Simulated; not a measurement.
# Fe2O2Ga2, PBE: a self-consistent calculation at fixed positions

Program: an electronic-structure code (development build), plane waves with its own PAW datasets. The cell is a known structure type with other elements put in, then strained and with its atoms displaced. It was generated, and needn't be a real material.

## Input

Lengths are in Å, energies in eV and positions fractional. Keys for the starting density, mixing and convergence are left out.

```yaml
crystal:
  lattice:
    - [3.312469, 0.00804, -0.00282]
    - [0.008018, 3.301562, -0.003147]
    - [-0.005976, -0.006686, 6.992595]
  atoms:
    - { symbol: Fe, position: [0.992739, 0.50305, 0.070207] }
    - { symbol: Fe, position: [0.504526, 0.010996, 0.926555] }
    - { symbol: O, position: [0.006498, 0.998208, 0.941287] }
    - { symbol: O, position: [0.500061, 0.484173, 0.070061] }
    - { symbol: Ga, position: [0.98979, 0.996132, 0.298959] }
    - { symbol: Ga, position: [0.497494, 0.509676, 0.702945] }
kpoints:
  mp_grid: { grid: [5, 5, 3], shift: [0.0, 0.0, 0.0] }
magnetization:
  spin_polarized: false
scf:
  occupations: { method: fermi_dirac }
  lower_state_search: "off"
hamiltonian:
  pseudopotentials: { kind: paw }
  xc: pbe
basis:
  ecutwfc: 420
```

## Result

- Free energy: -17654.4452 eV per cell, -2942.4075 eV per atom (its zero depends on the PAW datasets)
- Energy extrapolated to zero smearing: -17654.3500 eV per cell
- Valence electrons: 70
- k-points at the start of the run: 38
- Spin: not polarised

Electrons near each atom are the smooth valence density's integral over a sphere (radii in Å: Fe 1.40, O 0.95, Ga 1.40). The spheres may overlap, only waves up to 11 Å⁻¹ are summed, and the values aren't ionic charges.

| Atom | Electrons |
|---|---|
| Fe 1 | 18.53 |
| Fe 2 | 18.42 |
| O 3 | 6.07 |
| O 4 | 6.05 |
| Ga 5 | 12.03 |
| Ga 6 | 12.07 |

Long-wave Fourier components of the smooth valence density, as its integral over the cell times exp(-iG·r), in electrons:

| h k l | d, Å | Re | Im |
|---|---|---|---|
| 0 0 1 | 6.993 | 30.0 | -0.04 |
| 0 0 2 | 3.496 | 5.57 | 0.06 |
| 1 0 0 | 3.312 | -0.05 | 1.17 |
| 0 1 0 | 3.301 | 0.02 | -0.20 |
| 1 0 -1 | 2.995 | -0.73 | 24.4 |
| 1 0 1 | 2.992 | 0.93 | -23.5 |
| 0 1 -1 | 2.988 | -0.05 | 2.57 |
| 0 1 1 | 2.983 | -0.15 | -4.73 |
| 1 0 -2 | 2.407 | 0.95 | 1.40 |
| 0 1 -2 | 2.403 | -0.42 | -30.8 |
| 1 0 2 | 2.403 | 0.68 | -1.34 |
| 0 1 2 | 2.398 | 0.74 | 28.6 |
| 1 1 0 | 2.344 | 3.27 | 1.29 |
| 1 -1 0 | 2.333 | 3.25 | -0.69 |

This state isn't known to be the ground state.
